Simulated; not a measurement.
# Ni4O4P4, BLYP: a self-consistent calculation at fixed positions

Program: an electronic-structure code (development build), plane waves with its own PAW datasets. The cell is a known structure type with other elements put in, at an estimated volume. It was generated, and needn't be a real material.

## Input

Lengths are in Å, energies in eV and positions fractional. Keys for the starting density, mixing and convergence are left out.

```yaml
crystal:
  lattice:
    - [5.635281, 0.0, 0.0]
    - [0.0, 3.299854, 0.0]
    - [0.0, 0.0, 6.351037]
  atoms:
    - { symbol: Ni, position: [0.1394, 0.25, 0.4463] }
    - { symbol: Ni, position: [0.3606, 0.75, 0.9463] }
    - { symbol: Ni, position: [0.6394, 0.25, 0.0537] }
    - { symbol: Ni, position: [0.8606, 0.75, 0.5537] }
    - { symbol: O, position: [0.0288, 0.25, 0.835] }
    - { symbol: O, position: [0.4712, 0.75, 0.335] }
    - { symbol: O, position: [0.5288, 0.25, 0.665] }
    - { symbol: O, position: [0.9712, 0.75, 0.165] }
    - { symbol: P, position: [0.7642, 0.25, 0.3723] }
    - { symbol: P, position: [0.7358, 0.75, 0.8723] }
    - { symbol: P, position: [0.2642, 0.25, 0.1277] }
    - { symbol: P, position: [0.2358, 0.75, 0.6277] }
kpoints:
  mp_grid: { grid: [3, 6, 3], shift: [0.5, 0.0, 0.0] }
magnetization:
  spin_polarized: false
scf:
  occupations: { method: fermi_dirac }
  lower_state_search: "off"
hamiltonian:
  pseudopotentials: { kind: paw }
  xc: blyp
basis:
  ecutwfc: 420
```

## Result

- Free energy: -28694.5753 eV per cell, -2391.2146 eV per atom (its zero depends on the PAW datasets)
- Energy extrapolated to zero smearing: -28694.4846 eV per cell
- Valence electrons: 116
- k-points at the start of the run: 16
- Spin: not polarised

Electrons near each atom are the smooth valence density's integral over a sphere (radii in Å: Ni 1.38, O 0.95, P 1.39). The spheres may overlap, only waves up to 11 Å⁻¹ are summed, and the values aren't ionic charges.

| Atom | Electrons |
|---|---|
| Ni 1 | 18.64 |
| Ni 2 | 18.64 |
| Ni 3 | 18.64 |
| Ni 4 | 18.64 |
| O 5 | 5.51 |
| O 6 | 5.51 |
| O 7 | 5.51 |
| O 8 | 5.51 |
| P 9 | 5.22 |
| P 10 | 5.22 |
| P 11 | 5.22 |
| P 12 | 5.22 |

Long-wave Fourier components of the smooth valence density, as its integral over the cell times exp(-iG·r), in electrons:

| h k l | d, Å | Re | Im |
|---|---|---|---|
| 1 0 1 | 4.215 | -27.8 | 0.00 |
| 1 0 -1 | 4.215 | -27.8 | 0.00 |
| 0 0 2 | 3.175 | 34.7 | 0.00 |
| 0 1 1 | 2.928 | -7.53 | 0.00 |
| 0 1 -1 | 2.928 | 7.53 | 0.00 |
| 2 0 0 | 2.818 | 0.48 | 0.00 |
| 1 0 2 | 2.767 | 22.1 | 0.00 |
| 1 0 -2 | 2.767 | -22.1 | 0.00 |
| 1 1 1 | 2.598 | 31.9 | 0.00 |
| 1 1 -1 | 2.598 | 31.9 | 0.00 |
| 1 -1 1 | 2.598 | -31.9 | 0.00 |
| 1 -1 -1 | 2.598 | -31.9 | 0.00 |
| 2 0 1 | 2.576 | -10.9 | 0.00 |
| 2 0 -1 | 2.576 | 10.9 | 0.00 |

This state isn't known to be the ground state.
